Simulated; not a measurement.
# Ge2Au, PBE: a self-consistent calculation at fixed positions

Program: an electronic-structure code (development build), plane waves with its own PAW datasets. The cell is a known structure type with other elements put in, then strained and with its atoms displaced. It was generated, and needn't be a real material.

## Input

Lengths are in Å, energies in eV and positions fractional. Keys for the starting density, mixing and convergence are left out.

```yaml
crystal:
  lattice:
    - [3.754789, 0.019019, -0.006242]
    - [-1.860923, 3.183411, 0.00977]
    - [-0.006997, 0.008607, 4.214215]
  atoms:
    - { symbol: Ge, position: [0.331713, 0.662086, 0.500342] }
    - { symbol: Ge, position: [0.66849, 0.327704, 0.493146] }
    - { symbol: Au, position: [0.994502, 0.002107, 0.002955] }
kpoints:
  mp_grid: { grid: [6, 6, 4], shift: [0.5, 0.5, 0.5] }
magnetization:
  spin_polarized: false
scf:
  occupations: { method: fermi_dirac }
  lower_state_search: "off"
hamiltonian:
  pseudopotentials: { kind: paw }
  xc: pbe
basis:
  ecutwfc: 420
```

## Result

- Free energy: -21736.1561 eV per cell, -7245.3854 eV per atom (its zero depends on the PAW datasets)
- Energy extrapolated to zero smearing: -21736.1337 eV per cell
- Valence electrons: 47
- k-points at the start of the run: 72
- Spin: not polarised

Electrons near each atom are the smooth valence density's integral over a sphere (radii in Å: Ge 1.40, Au 1.40). The spheres may overlap, only waves up to 11 Å⁻¹ are summed, and the values aren't ionic charges.

| Atom | Electrons |
|---|---|
| Ge 1 | 13.76 |
| Ge 2 | 13.76 |
| Au 3 | 17.84 |

Long-wave Fourier components of the smooth valence density, as its integral over the cell times exp(-iG·r), in electrons:

| h k l | d, Å | Re | Im |
|---|---|---|---|
| 0 0 1 | 4.214 | -7.87 | -0.73 |
| 1 0 0 | 3.251 | 2.60 | 0.44 |
| 1 -1 0 | 3.222 | 2.14 | 0.93 |
| 0 1 0 | 3.193 | 2.41 | -0.48 |
| 1 0 -1 | 2.575 | 18.3 | 0.36 |
| 1 0 1 | 2.573 | 19.0 | 0.34 |
| 1 -1 -1 | 2.566 | 19.3 | 0.17 |
| 1 -1 1 | 2.554 | 18.6 | 0.18 |
| 0 1 1 | 2.550 | 18.3 | 0.12 |
| 0 1 -1 | 2.540 | 18.9 | 0.16 |
| 0 0 2 | 2.107 | 23.1 | 0.34 |
| 2 -1 0 | 1.877 | 19.9 | 0.06 |
| 1 1 0 | 1.860 | 19.7 | 0.56 |
| 1 -2 0 | 1.844 | 19.5 | -0.50 |

This state isn't known to be the ground state.
